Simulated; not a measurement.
# GdMn3, PBE +U with spin-orbit coupling: a self-consistent calculation at fixed positions

Program: an electronic-structure code (development build), plane waves with its own PAW datasets. The cell is a known structure type with other elements put in, at an estimated volume. It was generated, and needn't be a real material.

## Input

Lengths are in Å, energies in eV and positions fractional. Keys for the starting density, mixing and convergence are left out.

```yaml
crystal:
  lattice:
    - [0.0, 3.573341, 3.573341]
    - [3.573341, 0.0, 3.573341]
    - [3.573341, 3.573341, 0.0]
  atoms:
    - { symbol: Gd, position: [0.0, 0.0, 0.0], spin: 7, spin_axis: [0.70711, 0.70711, 0.0] }
    - { symbol: Mn, position: [0.5, 0.5, 0.5], spin: 4.5, spin_axis: [0.70711, 0.70711, 0.0] }
    - { symbol: Mn, position: [0.25, 0.25, 0.25], spin: 4.5, spin_axis: [0.70711, 0.70711, 0.0] }
    - { symbol: Mn, position: [0.75, 0.75, 0.75], spin: 4.5, spin_axis: [0.70711, 0.70711, 0.0] }
kpoints:
  mp_grid: { grid: [4, 4, 4], shift: [0.0, 0.0, 0.0] }
magnetization:
  noncollinear: true
  spin_orbit: true
scf:
  occupations: { method: fermi_dirac }
hamiltonian:
  pseudopotentials: { kind: paw_fr }
  xc: pbe
  hubbard:
    projectors: all-electron-ortho-atomic
    sites:
      - { species: Gd, l: f, u_eff: 6.1 }
      - { species: Mn, l: d, u_eff: 4.68 }
basis:
  ecutwfc: 420
```

## Result

- Free energy: -21033.4369 eV per cell, -5258.3592 eV per atom (its zero depends on the PAW datasets)
- Energy extrapolated to zero smearing: -21033.4021 eV per cell
- Valence electrons: 63
- k-points at the start of the run: 64 (the crystal's symmetry wasn't imposed)
- Spin: spinor wavefunctions
- Total spin moment of the cell: about (1.9, 1.9, 0.0) μB

Electrons near each atom are the smooth valence density's integral over a sphere (radii in Å: Gd 1.40, Mn 1.40). The spheres may overlap, only waves up to 11 Å⁻¹ are summed, and the values aren't ionic charges. The spin moments are the program's own, under a smooth weight round each atom that overlaps its neighbours', so an atom can show some of a neighbour's spin and they needn't add up to the total.

| Atom | Electrons | Spin moment (x, y, z), μB |
|---|---|---|
| Gd 1 | 15.76 | 4.82, 4.82, 0.00 |
| Mn 2 | 13.77 | -3.01, -3.01, 0.00 |
| Mn 3 | 13.84 | -3.02, 3.03, 0.00 |
| Mn 4 | 13.84 | 3.03, -3.02, 0.00 |

Eigenvalues of the Hubbard occupation matrices (spin and orbital together):

- Gd 1 4f: 0.00 0.00 0.00 0.00 0.00 0.00 0.00 1.00 1.00 1.00 1.00 1.00 1.00 1.00
- Mn 2 3d: 0.04 0.04 0.05 0.05 0.05 0.99 0.99 0.99 0.99 0.99
- Mn 3 3d: 0.03 0.03 0.03 0.07 0.07 0.99 0.99 0.99 0.99 0.99
- Mn 4 3d: 0.03 0.03 0.03 0.07 0.07 0.99 0.99 0.99 0.99 0.99

Long-wave Fourier components of the smooth valence density, as its integral over the cell times exp(-iG·r), in electrons:

| h k l | d, Å | Re | Im |
|---|---|---|---|
| 0 0 1 | 4.126 | 0.97 | 0.00 |
| 0 1 0 | 4.126 | 0.97 | 0.00 |
| 1 0 0 | 4.126 | 0.97 | 0.00 |
| 1 1 1 | 4.126 | 0.97 | 0.00 |
| 0 1 1 | 3.573 | 0.58 | 0.00 |
| 1 0 1 | 3.573 | 0.58 | 0.00 |
| 1 1 0 | 3.573 | 0.58 | 0.00 |
| 0 1 -1 | 2.527 | 36.1 | 0.00 |
| 1 0 -1 | 2.527 | 36.1 | 0.00 |
| 1 1 2 | 2.527 | 36.1 | 0.00 |
| 1 2 1 | 2.527 | 36.1 | 0.00 |
| 1 -1 0 | 2.527 | 36.1 | 0.00 |
| 2 1 1 | 2.527 | 36.1 | 0.00 |
| 1 1 -1 | 2.155 | -0.76 | 0.00 |

This state isn't known to be the ground state.
